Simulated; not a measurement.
# Cs2H4Li, HSE06: a self-consistent calculation at fixed positions

Program: an electronic-structure code (development build), plane waves with its own PAW datasets. The cell is a known structure type with other elements put in, then strained and with its atoms displaced. It was generated, and needn't be a real material.

## Input

Lengths are in Å, energies in eV and positions fractional. Keys for the starting density, mixing and convergence are left out.

```yaml
crystal:
  lattice:
    - [0.011945, 4.380737, 0.027437]
    - [4.401625, 0.011945, 0.040263]
    - [2.138057, 2.149506, -7.384771]
  atoms:
    - { symbol: Cs, position: [0.312463, 0.347329, 0.298677] }
    - { symbol: Cs, position: [0.649266, 0.667156, 0.700006] }
    - { symbol: H, position: [0.478326, 0.988816, 0.012136] }
    - { symbol: H, position: [0.931107, 0.518434, 0.001121] }
    - { symbol: Li, position: [0.067135, 0.027526, 0.985469] }
    - { symbol: H, position: [0.097218, 0.162075, 0.751505] }
    - { symbol: H, position: [0.90537, 0.926439, 0.247442] }
kpoints:
  mp_grid: { grid: [3, 3, 1], shift: [0, 0, 0] }
magnetization:
  spin_polarized: false
scf:
  occupations: { method: fermi_dirac, width: 0.0823 }
hamiltonian:
  pseudopotentials: { kind: paw }
  xc: hse06
basis:
  ecutwfc: 420
```

## Result

The hybrid ran on the mesh above. Its free energy and density were then corrected to a 4×4×3 mesh, by adding the change that a PBE run showed between the two meshes.

- Free energy: -11618.5761 eV per cell, -1659.7966 eV per atom (its zero depends on the PAW datasets)
- Valence electrons: 25
- k-points at the start of the run: 5
- Spin: not polarised

Electrons near each atom are the smooth valence density's integral over a sphere (radii in Å: Cs 1.40, H 0.66, Li 1.40). The spheres may overlap, only waves up to 11 Å⁻¹ are summed, and the values aren't ionic charges.

| Atom | Electrons |
|---|---|
| Cs 1 | 6.70 |
| Cs 2 | 6.69 |
| H 3 | 0.57 |
| H 4 | 0.55 |
| Li 5 | 2.77 |
| H 6 | 0.59 |
| H 7 | 0.57 |

Long-wave Fourier components of the smooth valence density, as its integral over the cell times exp(-iG·r), in electrons:

| h k l | d, Å | Re | Im |
|---|---|---|---|
| 0 0 1 | 7.417 | 0.40 | 0.14 |
| 0 1 0 | 4.240 | -1.76 | -0.37 |
| 1 0 0 | 4.215 | -1.30 | -1.26 |
| 0 1 1 | 4.198 | -2.79 | -0.14 |
| 1 0 1 | 4.187 | -3.52 | -1.19 |
| 0 0 2 | 3.709 | -5.05 | 0.15 |
| 0 1 -1 | 3.318 | 7.75 | -0.35 |
| 1 0 -1 | 3.299 | 7.60 | 0.02 |
| 1 0 2 | 3.259 | 6.73 | 0.71 |
| 0 1 2 | 3.258 | 7.28 | 0.15 |
| 1 1 1 | 3.113 | 8.03 | -1.22 |
| 1 -1 0 | 3.096 | 8.25 | 0.56 |
| 1 1 0 | 2.893 | -2.29 | -1.72 |
| 1 -1 1 | 2.862 | -1.21 | -0.93 |

This state isn't known to be the ground state.
